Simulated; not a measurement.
# NS2Cl6Sb, PBE: a self-consistent calculation at fixed positions

Program: an electronic-structure code (development build), plane waves with its own PAW datasets. The cell is strained, with displaced atoms. It was generated, and needn't be a real material.

## Input

Lengths are in Å, energies in eV and positions fractional. Keys for the starting density, mixing and convergence are left out.

```yaml
crystal:
  lattice:
    - [0.00186, 0.002494, 7.112835]
    - [4.676736, -4.010383, 3.556235]
    - [4.682139, 4.018851, -3.553788]
  atoms:
    - { symbol: "N", position: [0.979715, 0.511435, 0.492077] }
    - { symbol: S, position: [0.204745, 0.327664, 0.675928] }
    - { symbol: S, position: [0.788031, 0.678636, 0.290644] }
    - { symbol: Cl, position: [0.259968, 0.737188, 0.274499] }
    - { symbol: Cl, position: [0.714317, 0.297569, 0.712048] }
    - { symbol: Sb, position: [0.003244, 0.974415, 0.982262] }
    - { symbol: Cl, position: [0.241719, 0.174221, 0.152798] }
    - { symbol: Cl, position: [0.21568, 0.86131, 0.807786] }
    - { symbol: Cl, position: [0.758466, 0.179733, 0.200097] }
    - { symbol: Cl, position: [0.756579, 0.814848, 0.828017] }
kpoints:
  mp_grid: { grid: [4, 3, 3], shift: [0.5, 0.5, 0.5] }
magnetization:
  spin_polarized: false
scf:
  occupations: { method: fermi_dirac }
  lower_state_search: "off"
hamiltonian:
  pseudopotentials: { kind: paw }
  xc: pbe
basis:
  ecutwfc: 420
```

## Result

- Free energy: -15151.5126 eV per cell, -1515.1513 eV per atom (its zero depends on the PAW datasets)
- Energy extrapolated to zero smearing: -15151.5122 eV per cell
- Valence electrons: 74
- k-points at the start of the run: 18
- Spin: not polarised

Electrons near each atom are the smooth valence density's integral over a sphere (radii in Å: N 1.02, S 1.32, Cl 1.28, Sb 1.40). The spheres may overlap, only waves up to 11 Å⁻¹ are summed, and the values aren't ionic charges.

| Atom | Electrons |
|---|---|
| N 1 | 5.41 |
| S 2 | 5.80 |
| S 3 | 5.85 |
| Cl 4 | 6.36 |
| Cl 5 | 6.20 |
| Sb 6 | 13.48 |
| Cl 7 | 6.18 |
| Cl 8 | 6.32 |
| Cl 9 | 6.14 |
| Cl 10 | 6.24 |

Long-wave Fourier components of the smooth valence density, as its integral over the cell times exp(-iG·r), in electrons:

| h k l | d, Å | Re | Im |
|---|---|---|---|
| 0 0 1 | 6.100 | 12.6 | 0.85 |
| 0 1 0 | 6.090 | 13.0 | 1.73 |
| 1 1 0 | 5.664 | 10.7 | 0.25 |
| 1 0 -1 | 5.662 | 10.2 | -2.46 |
| 1 0 0 | 5.327 | 19.1 | 0.41 |
| 1 1 -1 | 5.323 | 16.6 | 0.06 |
| 0 1 1 | 4.679 | 21.3 | 3.26 |
| 0 1 -1 | 4.016 | 19.4 | 0.87 |
| 2 1 -1 | 3.556 | 10.5 | -0.19 |
| 1 1 1 | 3.518 | 11.4 | 1.74 |
| 1 0 -2 | 3.516 | 14.9 | -4.46 |
| 1 2 0 | 3.513 | 15.0 | 1.25 |
| 1 -1 -1 | 3.513 | 13.7 | -4.94 |
| 1 0 1 | 3.279 | 4.15 | -0.10 |

This state isn't known to be the ground state.
